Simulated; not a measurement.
# Br8Ti3Na2, r2SCAN: a self-consistent calculation at fixed positions

Program: an electronic-structure code (development build), plane waves with its own PAW datasets. The cell is a crystal's, with a point defect. It was generated, and needn't be a real material.

## Input

Lengths are in Å, energies in eV and positions fractional. Keys for the starting density, mixing and convergence are left out.

```yaml
crystal:
  lattice:
    - [3.901531, 6.785391, -0.10043]
    - [-3.851781, 6.756668, -0.295862]
    - [0.156251, -4.716362, 7.074886]
  atoms:
    - { symbol: Br, position: [0.105578, 0.561036, 0.777777] }
    - { symbol: Br, position: [0.116738, 0.099583, 0.792637] }
    - { symbol: Ti, position: [0.587447, 0.090003, 0.779001] }
    - { symbol: Br, position: [0.890387, 0.426019, 0.221733] }
    - { symbol: Br, position: [0.434143, 0.913668, 0.227434] }
    - { symbol: Br, position: [0.901719, 0.912752, 0.200189] }
    - { symbol: Na, position: [0.164073, 0.164989, 0.468244] }
    - { symbol: Na, position: [0.846687, 0.828478, 0.523485] }
    - { symbol: Br, position: [0.409706, 0.399325, 0.209674] }
    - { symbol: Br, position: [0.586786, 0.593665, 0.783998] }
    - { symbol: Ti, position: [0.518072, 0.498219, 0.012563] }
    - { symbol: Ti, position: [0.000787, 0.489794, 0.983659] }
    - { symbol: Br, position: [0.512124, 0.998984, 0.016226] }
kpoints:
  mp_grid: { grid: [3, 3, 3], shift: [0.0, 0.5, 0.0] }
magnetization:
  spin_polarized: false
scf:
  occupations: { method: gaussian, width: 0.0272 }
  lower_state_search: "off"
hamiltonian:
  pseudopotentials: { kind: paw }
  xc: r2scan
basis:
  ecutwfc: 500
```

## Result

- Free energy: -32838.2050 eV per cell, -2526.0158 eV per atom (its zero depends on the PAW datasets)
- Energy extrapolated to zero smearing: -32838.2001 eV per cell
- Valence electrons: 110
- k-points at the start of the run: 14
- Spin: not polarised

Electrons near each atom are the smooth valence density's integral over a sphere (radii in Å: Br 1.40, Ti 1.40, Na 1.40). The spheres may overlap, only waves up to 11 Å⁻¹ are summed, and the values aren't ionic charges.

| Atom | Electrons |
|---|---|
| Br 1 | 6.15 |
| Br 2 | 6.17 |
| Ti 3 | 10.56 |
| Br 4 | 6.18 |
| Br 5 | 6.18 |
| Br 6 | 6.17 |
| Na 7 | 8.25 |
| Na 8 | 8.24 |
| Br 9 | 6.15 |
| Br 10 | 6.11 |
| Ti 11 | 10.70 |
| Ti 12 | 10.61 |
| Br 13 | 6.37 |

Long-wave Fourier components of the smooth valence density, as its integral over the cell times exp(-iG·r), in electrons:

| h k l | d, Å | Re | Im |
|---|---|---|---|
| 0 0 1 | 6.927 | 21.9 | 3.79 |
| 1 1 -1 | 6.544 | 7.19 | 3.45 |
| 1 0 0 | 6.447 | -2.92 | 3.85 |
| 0 1 0 | 6.241 | -3.64 | -4.20 |
| 0 1 -1 | 5.823 | -22.6 | -3.85 |
| 1 0 -1 | 5.623 | -12.4 | 3.88 |
| 1 1 0 | 5.522 | -17.4 | 2.97 |
| 1 1 -2 | 4.242 | -12.3 | 0.06 |
| 1 0 1 | 4.146 | -15.0 | 0.14 |
| 0 1 1 | 3.967 | -17.8 | 0.31 |
| 2 1 -1 | 3.913 | -2.69 | 3.19 |
| 1 2 -1 | 3.880 | 14.7 | 0.40 |
| 1 -1 0 | 3.873 | 6.14 | -0.74 |
| 0 1 -2 | 3.652 | -14.5 | 1.83 |

This state isn't known to be the ground state.
